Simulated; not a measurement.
# Y2Cl6, PBE: a self-consistent calculation at fixed positions

Program: an electronic-structure code (development build), plane waves with its own PAW datasets. The cell is a known structure type with other elements put in, at an estimated volume, with no exact symmetry. It was generated, and needn't be a real material.

## Input

Lengths are in Å, energies in eV and positions fractional. Keys for the starting density, mixing and convergence are left out.

```yaml
crystal:
  lattice:
    - [6.57558334, -0.03276258, 0.04191473]
    - [-3.31616444, 5.79414011, 0.04245703]
    - [-3.26103881, 2.00556132, 5.81386257]
  atoms:
    - { symbol: "Y", position: [0.984534, 0.982444, 0.008097] }
    - { symbol: "Y", position: [0.508787, 0.50671, 0.500227] }
    - { symbol: Cl, position: [0.149038, 0.65063, 0.265145] }
    - { symbol: Cl, position: [0.381746, 0.277708, 0.257695] }
    - { symbol: Cl, position: [0.745685, 0.847687, 0.272609] }
    - { symbol: Cl, position: [0.853111, 0.332826, 0.771325] }
    - { symbol: Cl, position: [0.654943, 0.729562, 0.76595] }
    - { symbol: Cl, position: [0.256333, 0.146648, 0.738579] }
kpoints:
  mp_grid: { grid: [4, 4, 3], shift: [0.5, 0.0, 0.5] }
magnetization:
  spin_polarized: false
scf:
  occupations: { method: fermi_dirac }
  lower_state_search: "off"
hamiltonian:
  pseudopotentials: { kind: paw }
  xc: pbe
basis:
  ecutwfc: 420
```

## Result

- Free energy: -14190.7126 eV per cell, -1773.8391 eV per atom (its zero depends on the PAW datasets)
- Energy extrapolated to zero smearing: -14190.7126 eV per cell
- Valence electrons: 64
- k-points at the start of the run: 24
- Spin: not polarised

Electrons near each atom are the smooth valence density's integral over a sphere (radii in Å: Y 1.40, Cl 1.28). The spheres may overlap, only waves up to 11 Å⁻¹ are summed, and the values aren't ionic charges.

| Atom | Electrons |
|---|---|
| Y 1 | 9.03 |
| Y 2 | 9.25 |
| Cl 3 | 6.35 |
| Cl 4 | 6.31 |
| Cl 5 | 6.40 |
| Cl 6 | 6.35 |
| Cl 7 | 6.35 |
| Cl 8 | 6.33 |

Long-wave Fourier components of the smooth valence density, as its integral over the cell times exp(-iG·r), in electrons:

| h k l | d, Å | Re | Im |
|---|---|---|---|
| 0 0 1 | 5.812 | -0.79 | -0.40 |
| 1 -1 -1 | 5.451 | -1.13 | 0.23 |
| 0 1 0 | 5.448 | -1.26 | 1.02 |
| 1 0 0 | 5.444 | -1.06 | 2.02 |
| 0 1 1 | 4.865 | 21.7 | 0.53 |
| 1 -1 0 | 4.794 | 22.2 | -0.64 |
| 1 0 -1 | 4.718 | 21.0 | 1.00 |
| 1 0 1 | 3.497 | 7.54 | 1.70 |
| 1 -1 -2 | 3.471 | 8.08 | 1.24 |
| 0 1 -1 | 3.443 | 5.83 | -0.45 |
| 1 -2 -1 | 3.338 | -1.27 | -0.35 |
| 1 1 0 | 3.308 | 2.53 | 1.44 |
| 2 -1 -1 | 3.288 | 2.04 | -0.22 |
| 0 1 2 | 3.015 | -0.59 | -0.30 |

This state isn't known to be the ground state.
